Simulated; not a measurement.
# Ce4Rh3As4, PBE: a self-consistent calculation at fixed positions

Program: an electronic-structure code (development build), plane waves with its own PAW datasets. The cell is a crystal's, with a point defect. It was generated, and needn't be a real material.

## Input

Lengths are in Å, energies in eV and positions fractional. Keys for the starting density, mixing and convergence are left out.

```yaml
crystal:
  lattice:
    - [7.064865, 0.194756, -0.081658]
    - [0.121279, 4.601009, 0.014066]
    - [-0.086524, 0.023934, 7.585539]
  atoms:
    - { symbol: Ce, position: [0.025044, 0.269031, 0.73961] }
    - { symbol: Ce, position: [0.4684, 0.777023, 0.225698] }
    - { symbol: Ce, position: [0.485637, 0.257686, 0.803188] }
    - { symbol: Ce, position: [0.976068, 0.699376, 0.31637] }
    - { symbol: Rh, position: [0.318165, 0.260509, 0.412169] }
    - { symbol: Rh, position: [0.770035, 0.237769, 0.070758] }
    - { symbol: Rh, position: [0.704921, 0.733617, 0.565618] }
    - { symbol: As, position: [0.241722, 0.285292, 0.072483] }
    - { symbol: As, position: [0.2994, 0.703301, 0.587245] }
    - { symbol: As, position: [0.669115, 0.25318, 0.37251] }
    - { symbol: As, position: [0.808457, 0.745172, 0.909117] }
kpoints:
  mp_grid: { grid: [3, 4, 3], shift: [0.0, 0.0, 0.0] }
magnetization:
  spin_polarized: false
scf:
  occupations: { method: cold, width: 0.1017 }
  lower_state_search: "off"
hamiltonian:
  pseudopotentials: { kind: paw }
  xc: pbe
basis:
  ecutwfc: 420
```

## Result

- Free energy: -64945.6232 eV per cell, -5904.1476 eV per atom (its zero depends on the PAW datasets)
- Energy extrapolated to zero smearing: -64945.6065 eV per cell
- Valence electrons: 159
- k-points at the start of the run: 19
- Spin: not polarised

Electrons near each atom are the smooth valence density's integral over a sphere (radii in Å: Ce 1.40, Rh 1.40, As 1.40). The spheres may overlap, only waves up to 11 Å⁻¹ are summed, and the values aren't ionic charges.

| Atom | Electrons |
|---|---|
| Ce 1 | 9.34 |
| Ce 2 | 9.45 |
| Ce 3 | 9.44 |
| Ce 4 | 9.37 |
| Rh 5 | 16.41 |
| Rh 6 | 16.33 |
| Rh 7 | 16.22 |
| As 8 | 14.24 |
| As 9 | 14.24 |
| As 10 | 14.34 |
| As 11 | 14.14 |

Long-wave Fourier components of the smooth valence density, as its integral over the cell times exp(-iG·r), in electrons:

| h k l | d, Å | Re | Im |
|---|---|---|---|
| 0 0 1 | 7.584 | -10.9 | -9.66 |
| 1 0 0 | 7.056 | -14.1 | 11.3 |
| 1 0 -1 | 5.227 | 17.2 | 5.28 |
| 1 0 1 | 5.107 | 12.4 | 18.0 |
| 0 1 0 | 4.596 | -10.7 | -14.5 |
| 1 1 0 | 3.950 | -16.0 | 11.5 |
| 0 1 1 | 3.943 | -13.8 | -19.3 |
| 0 1 -1 | 3.918 | 22.3 | -16.1 |
| 0 0 2 | 3.792 | 17.5 | 0.80 |
| 1 -1 0 | 3.759 | 11.9 | -0.61 |
| 2 0 0 | 3.528 | -41.9 | 12.2 |
| 1 1 -1 | 3.513 | -9.77 | 5.11 |
| 1 1 1 | 3.493 | 2.66 | -6.25 |
| 1 -1 -1 | 3.393 | 7.56 | -8.20 |

This state isn't known to be the ground state.
